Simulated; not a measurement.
# Sn8Nb4, RPBE: a self-consistent calculation at fixed positions

Program: an electronic-structure code (development build), plane waves with its own PAW datasets. The cell is disordered. It was generated, and needn't be a real material.

## Input

Lengths are in Å, energies in eV and positions fractional. Keys for the starting density, mixing and convergence are left out.

```yaml
crystal:
  lattice:
    - [8.197035, 1.919518, 0.642269]
    - [-1.351572, 6.269983, 1.271075]
    - [0.321163, 0.827969, 5.740473]
  atoms:
    - { symbol: Sn, position: [0.978215, 0.483447, 0.244458] }
    - { symbol: Sn, position: [0.300016, 0.739063, 0.37855] }
    - { symbol: Sn, position: [0.779372, 0.506351, 0.730097] }
    - { symbol: Sn, position: [0.448673, 0.413894, 0.889744] }
    - { symbol: Sn, position: [0.252036, 0.165151, 0.404909] }
    - { symbol: Sn, position: [0.555963, 0.845743, 0.587772] }
    - { symbol: Sn, position: [0.32766, 0.011203, 0.890784] }
    - { symbol: Sn, position: [0.018945, 0.888429, 0.83034] }
    - { symbol: Nb, position: [0.928191, 0.907902, 0.344589] }
    - { symbol: Nb, position: [0.115973, 0.388153, 0.781378] }
    - { symbol: Nb, position: [0.620883, 0.540658, 0.291158] }
    - { symbol: Nb, position: [0.677115, 0.029228, 0.944819] }
kpoints:
  mp_grid: { grid: [2, 3, 4], shift: [0.5, 0.5, 0.5] }
magnetization:
  spin_polarized: false
scf:
  occupations: { method: fermi_dirac }
  lower_state_search: "off"
hamiltonian:
  pseudopotentials: { kind: paw }
  xc: rpbe
basis:
  ecutwfc: 420
```

## Result

- Free energy: -66491.8099 eV per cell, -5540.9842 eV per atom (its zero depends on the PAW datasets)
- Energy extrapolated to zero smearing: -66491.6144 eV per cell
- Valence electrons: 164
- k-points at the start of the run: 12
- Spin: not polarised

Electrons near each atom are the smooth valence density's integral over a sphere (radii in Å: Sn 1.40, Nb 1.40). The spheres may overlap, only waves up to 11 Å⁻¹ are summed, and the values aren't ionic charges.

| Atom | Electrons |
|---|---|
| Sn 1 | 12.25 |
| Sn 2 | 12.33 |
| Sn 3 | 12.34 |
| Sn 4 | 12.34 |
| Sn 5 | 12.29 |
| Sn 6 | 12.36 |
| Sn 7 | 12.44 |
| Sn 8 | 12.30 |
| Nb 9 | 11.03 |
| Nb 10 | 11.12 |
| Nb 11 | 11.05 |
| Nb 12 | 11.02 |

Long-wave Fourier components of the smooth valence density, as its integral over the cell times exp(-iG·r), in electrons:

| h k l | d, Å | Re | Im |
|---|---|---|---|
| 1 0 0 | 8.331 | -0.88 | -7.17 |
| 0 1 0 | 6.199 | -0.08 | 11.3 |
| 0 0 1 | 5.438 | -1.96 | 11.4 |
| 1 -1 0 | 5.023 | 9.00 | -11.1 |
| 0 1 1 | 4.935 | 10.1 | -8.87 |
| 1 0 1 | 4.927 | -2.59 | -2.81 |
| 1 1 0 | 4.926 | -12.9 | -13.1 |
| 1 1 1 | 4.507 | 1.74 | 12.1 |
| 1 0 -1 | 4.254 | 0.70 | 10.5 |
| 2 0 0 | 4.165 | 3.45 | 0.43 |
| 1 -1 -1 | 4.025 | -4.47 | -8.67 |
| 2 0 1 | 3.595 | 14.6 | 1.65 |
| 0 1 -1 | 3.567 | -4.18 | -19.5 |
| 2 -1 0 | 3.491 | -3.81 | -6.09 |

This state isn't known to be the ground state.
